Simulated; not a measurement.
# Rb4Y2P4, PBE: a self-consistent calculation at fixed positions

Program: an electronic-structure code (development build), plane waves with its own PAW datasets. The cell is a known structure type with other elements put in, then strained and with its atoms displaced. It was generated, and needn't be a real material.

## Input

Lengths are in Å, energies in eV and positions fractional. Keys for the starting density, mixing and convergence are left out.

```yaml
crystal:
  lattice:
    - [-0.035431, 0.057583, 6.733142]
    - [6.901876, -3.521435, 3.299995]
    - [6.978257, 3.598204, -3.371317]
  atoms:
    - { symbol: Rb, position: [0.378172, 0.998778, 0.689786] }
    - { symbol: Rb, position: [0.671289, 0.993207, 0.30901] }
    - { symbol: Rb, position: [0.139118, 0.716535, 0.007365] }
    - { symbol: Rb, position: [0.842795, 0.324005, 0.987412] }
    - { symbol: "Y", position: [0.24813, 0.501105, 0.496049] }
    - { symbol: "Y", position: [0.751601, 0.469012, 0.503762] }
    - { symbol: P, position: [0.317045, 0.798314, 0.4138] }
    - { symbol: P, position: [0.697111, 0.210278, 0.583893] }
    - { symbol: P, position: [0.158544, 0.414609, 0.775207] }
    - { symbol: P, position: [0.857645, 0.548777, 0.234604] }
kpoints:
  mp_grid: { grid: [4, 3, 3], shift: [0.0, 0.5, 0.5] }
magnetization:
  spin_polarized: false
scf:
  occupations: { method: fermi_dirac }
  lower_state_search: "off"
hamiltonian:
  pseudopotentials: { kind: paw }
  xc: pbe
basis:
  ecutwfc: 420
```

## Result

- Free energy: -23793.0655 eV per cell, -2379.3066 eV per atom (its zero depends on the PAW datasets)
- Energy extrapolated to zero smearing: -23792.8901 eV per cell
- Valence electrons: 78
- k-points at the start of the run: 19
- Spin: not polarised

Electrons near each atom are the smooth valence density's integral over a sphere (radii in Å: Rb 1.40, Y 1.40, P 1.39). The spheres may overlap, only waves up to 11 Å⁻¹ are summed, and the values aren't ionic charges.

| Atom | Electrons |
|---|---|
| Rb 1 | 7.47 |
| Rb 2 | 7.46 |
| Rb 3 | 7.47 |
| Rb 4 | 7.47 |
| Y 5 | 9.20 |
| Y 6 | 9.35 |
| P 7 | 4.41 |
| P 8 | 4.69 |
| P 9 | 4.46 |
| P 10 | 4.54 |

Long-wave Fourier components of the smooth valence density, as its integral over the cell times exp(-iG·r), in electrons:

| h k l | d, Å | Re | Im |
|---|---|---|---|
| 0 1 1 | 6.939 | 13.9 | 2.19 |
| 0 0 1 | 6.404 | -15.1 | 0.10 |
| 0 1 0 | 6.345 | -13.4 | -1.67 |
| 1 0 -1 | 6.082 | 2.62 | 1.33 |
| 1 1 0 | 6.032 | 0.18 | -0.24 |
| 1 0 0 | 4.953 | 1.78 | 1.57 |
| 1 1 -1 | 4.868 | -1.69 | 0.59 |
| 1 1 1 | 4.031 | 6.90 | -1.51 |
| 1 -1 -1 | 4.031 | -4.43 | -1.63 |
| 1 0 -2 | 4.014 | 7.41 | -1.27 |
| 1 2 0 | 3.957 | -9.52 | 2.89 |
| 0 1 2 | 3.909 | -22.4 | -0.99 |
| 0 2 1 | 3.868 | -23.3 | -1.65 |
| 1 -1 -2 | 3.832 | 0.17 | -3.61 |

This state isn't known to be the ground state.
